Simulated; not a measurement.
# Ba2Hg, HSE06: a self-consistent calculation at fixed positions

Program: an electronic-structure code (development build), plane waves with its own PAW datasets. The cell is strained, with displaced atoms. It was generated, and needn't be a real material.

## Input

Lengths are in Å, energies in eV and positions fractional. Keys for the starting density, mixing and convergence are left out.

```yaml
crystal:
  lattice:
    - [0.04608, 4.17332, -0.004971]
    - [4.137903, 0.04608, 0.016576]
    - [2.062016, 2.11869, -7.779257]
  atoms:
    - { symbol: Ba, position: [0.316496, 0.390301, 0.287321] }
    - { symbol: Ba, position: [0.600538, 0.648205, 0.729621] }
    - { symbol: Hg, position: [0.984115, 0.016558, 0.996727] }
kpoints:
  mp_grid: { grid: [3, 3, 1], shift: [0, 0, 0] }
magnetization:
  spin_polarized: false
scf:
  occupations: { method: fermi_dirac }
hamiltonian:
  pseudopotentials: { kind: paw }
  xc: hse06
basis:
  ecutwfc: 420
```

## Result

The hybrid ran on the mesh above. Its free energy and density were then corrected to a 5×5×3 mesh, by adding the change that a PBE run showed between the two meshes.

- Free energy: -25726.4217 eV per cell, -8575.4739 eV per atom (its zero depends on the PAW datasets)
- Valence electrons: 40
- k-points at the start of the run: 5
- Spin: not polarised

Electrons near each atom are the smooth valence density's integral over a sphere (radii in Å: Ba 1.40, Hg 1.40). The spheres may overlap, only waves up to 11 Å⁻¹ are summed, and the values aren't ionic charges.

| Atom | Electrons |
|---|---|
| Ba 1 | 7.33 |
| Ba 2 | 7.34 |
| Hg 3 | 18.57 |

Long-wave Fourier components of the smooth valence density, as its integral over the cell times exp(-iG·r), in electrons:

| h k l | d, Å | Re | Im |
|---|---|---|---|
| 0 0 1 | 7.785 | 15.6 | 0.55 |
| 1 0 1 | 4.033 | 8.60 | 0.44 |
| 1 0 0 | 4.028 | 8.96 | -0.14 |
| 0 1 0 | 4.006 | 8.20 | -0.73 |
| 0 1 1 | 3.990 | 9.26 | -0.23 |
| 0 0 2 | 3.892 | 5.69 | 1.60 |
| 1 0 2 | 3.256 | 19.7 | 2.88 |
| 1 0 -1 | 3.248 | 19.7 | 3.12 |
| 0 1 -1 | 3.248 | 19.6 | -2.09 |
| 0 1 2 | 3.223 | 19.9 | -2.37 |
| 1 1 1 | 2.971 | 19.1 | 0.79 |
| 1 -1 0 | 2.906 | 17.9 | 4.86 |
| 1 1 0 | 2.779 | 10.8 | -0.17 |
| 1 1 2 | 2.772 | 10.2 | 0.38 |

This state isn't known to be the ground state.
